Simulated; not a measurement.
# Li2Ta2O6, PBE: a self-consistent calculation at fixed positions

Program: an electronic-structure code (development build), plane waves with its own PAW datasets. The cell is strained, with displaced atoms. It was generated, and needn't be a real material.

## Input

Lengths are in Å, energies in eV and positions fractional. Keys for the starting density, mixing and convergence are left out.

```yaml
crystal:
  lattice:
    - [2.624491, 4.479618, 0.041324]
    - [-2.562577, 4.443871, 0.004618]
    - [0.012082, -2.950852, 4.715383]
  atoms:
    - { symbol: Li, position: [0.27056, 0.325336, 0.860593] }
    - { symbol: Li, position: [0.756259, 0.795931, 0.356843] }
    - { symbol: Ta, position: [0.981183, 0.035969, 0.980964] }
    - { symbol: Ta, position: [0.52806, 0.502677, 0.504421] }
    - { symbol: O, position: [0.118745, 0.38716, 0.244977] }
    - { symbol: O, position: [0.741804, 0.126779, 0.185846] }
    - { symbol: O, position: [0.360335, 0.72938, 0.2188] }
    - { symbol: O, position: [0.223028, 0.841072, 0.685117] }
    - { symbol: O, position: [0.874576, 0.622163, 0.695357] }
    - { symbol: O, position: [0.630124, 0.240014, 0.701052] }
kpoints:
  mp_grid: { grid: [4, 4, 4], shift: [0.0, 0.0, 0.5] }
magnetization:
  spin_polarized: false
scf:
  occupations: { method: fermi_dirac }
  lower_state_search: "off"
hamiltonian:
  pseudopotentials: { kind: paw }
  xc: pbe
basis:
  ecutwfc: 420
```

## Result

- Free energy: -23689.5882 eV per cell, -2368.9588 eV per atom (its zero depends on the PAW datasets)
- Energy extrapolated to zero smearing: -23689.5882 eV per cell
- Valence electrons: 68
- k-points at the start of the run: 32
- Spin: not polarised

Electrons near each atom are the smooth valence density's integral over a sphere (radii in Å: Li 1.40, Ta 1.40, O 0.95). The spheres may overlap, only waves up to 11 Å⁻¹ are summed, and the values aren't ionic charges.

| Atom | Electrons |
|---|---|
| Li 1 | 3.06 |
| Li 2 | 3.23 |
| Ta 3 | 11.89 |
| Ta 4 | 12.09 |
| O 5 | 5.74 |
| O 6 | 5.83 |
| O 7 | 5.74 |
| O 8 | 5.78 |
| O 9 | 5.81 |
| O 10 | 5.88 |

Long-wave Fourier components of the smooth valence density, as its integral over the cell times exp(-iG·r), in electrons:

| h k l | d, Å | Re | Im |
|---|---|---|---|
| 0 0 1 | 4.730 | -2.30 | 0.76 |
| 1 0 0 | 4.320 | 1.13 | 2.53 |
| 0 1 0 | 4.244 | -2.25 | -0.68 |
| 1 1 -1 | 4.244 | 1.99 | -0.24 |
| 1 1 0 | 3.794 | 17.8 | 2.19 |
| 0 1 -1 | 3.786 | 16.8 | -6.38 |
| 1 0 -1 | 3.777 | 16.2 | -3.28 |
| 1 0 1 | 2.812 | 8.96 | -1.21 |
| 0 1 1 | 2.766 | 10.9 | -5.12 |
| 1 1 -2 | 2.763 | 8.57 | 3.58 |
| 2 1 -1 | 2.595 | 3.80 | -0.65 |
| 1 -1 0 | 2.593 | 1.19 | 2.32 |
| 1 2 -1 | 2.565 | 2.85 | -2.52 |
| 1 1 1 | 2.405 | 0.01 | 2.50 |

This state isn't known to be the ground state.
